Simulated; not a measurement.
# Cu6S8P2, PBE: a self-consistent calculation at fixed positions

Program: an electronic-structure code (development build), plane waves with its own PAW datasets. The cell is strained, with displaced atoms. It was generated, and needn't be a real material.

## Input

Lengths are in Å, energies in eV and positions fractional. Keys for the starting density, mixing and convergence are left out.

```yaml
crystal:
  lattice:
    - [7.476223, 0.001636, -0.000858]
    - [0.001423, 6.508081, -0.000952]
    - [-0.000717, -0.000914, 6.246066]
  atoms:
    - { symbol: Cu, position: [0.492297, 0.328482, 0.5993] }
    - { symbol: Cu, position: [0.004196, 0.632435, 0.091163] }
    - { symbol: Cu, position: [0.250036, 0.820398, 0.564019] }
    - { symbol: Cu, position: [0.229761, 0.184848, 0.068854] }
    - { symbol: Cu, position: [0.743237, 0.810198, 0.559743] }
    - { symbol: Cu, position: [0.75965, 0.181482, 0.067374] }
    - { symbol: S, position: [0.218473, 0.182542, 0.689235] }
    - { symbol: S, position: [0.263605, 0.831409, 0.223906] }
    - { symbol: S, position: [0.770244, 0.205043, 0.67155] }
    - { symbol: S, position: [0.743961, 0.820042, 0.192519] }
    - { symbol: S, position: [0.000793, 0.337805, 0.257907] }
    - { symbol: S, position: [0.488056, 0.673397, 0.734817] }
    - { symbol: S, position: [0.982051, 0.635089, 0.693983] }
    - { symbol: S, position: [0.519994, 0.381315, 0.213437] }
    - { symbol: P, position: [0.009651, 0.339313, 0.55668] }
    - { symbol: P, position: [0.503162, 0.67974, 0.072586] }
kpoints:
  mp_grid: { grid: [3, 3, 3], shift: [0.0, 0.5, 0.5] }
magnetization:
  spin_polarized: false
scf:
  occupations: { method: fermi_dirac }
  lower_state_search: "off"
hamiltonian:
  pseudopotentials: { kind: paw }
  xc: pbe
basis:
  ecutwfc: 420
```

## Result

- Free energy: -48481.4604 eV per cell, -3030.0913 eV per atom (its zero depends on the PAW datasets)
- Energy extrapolated to zero smearing: -48481.4577 eV per cell
- Valence electrons: 172
- k-points at the start of the run: 14
- Spin: not polarised

Electrons near each atom are the smooth valence density's integral over a sphere (radii in Å: Cu 1.40, S 1.32, P 1.39). The spheres may overlap, only waves up to 11 Å⁻¹ are summed, and the values aren't ionic charges.

| Atom | Electrons |
|---|---|
| Cu 1 | 18.59 |
| Cu 2 | 18.55 |
| Cu 3 | 18.73 |
| Cu 4 | 18.36 |
| Cu 5 | 18.54 |
| Cu 6 | 18.37 |
| S 7 | 5.55 |
| S 8 | 5.45 |
| S 9 | 5.47 |
| S 10 | 5.44 |
| S 11 | 5.88 |
| S 12 | 5.51 |
| S 13 | 5.49 |
| S 14 | 5.41 |
| P 15 | 5.74 |
| P 16 | 5.03 |

Long-wave Fourier components of the smooth valence density, as the integral over the cell of the density times exp(-iG·r), in electrons:

| h k l | d, Å | Re | Im |
|---|---|---|---|
| 1 0 0 | 7.476 | 3.69 | -0.48 |
| 0 1 0 | 6.508 | 0.60 | -2.12 |
| 0 0 1 | 6.246 | -3.13 | -1.63 |
| 1 1 0 | 4.910 | -3.09 | 13.8 |
| 1 -1 0 | 4.908 | -1.75 | -16.3 |
| 1 0 -1 | 4.794 | 21.7 | 17.5 |
| 1 0 1 | 4.793 | 23.6 | -15.8 |
| 0 1 -1 | 4.507 | 3.37 | -26.1 |
| 0 1 1 | 4.506 | -7.95 | -25.1 |
| 1 1 -1 | 3.861 | -8.00 | -9.18 |
| 1 1 1 | 3.859 | -11.9 | 5.93 |
| 1 -1 1 | 3.859 | -8.06 | 12.9 |
| 1 -1 -1 | 3.859 | -13.8 | -4.37 |
| 2 0 0 | 3.738 | -26.3 | -2.84 |

This state isn't known to be the ground state.
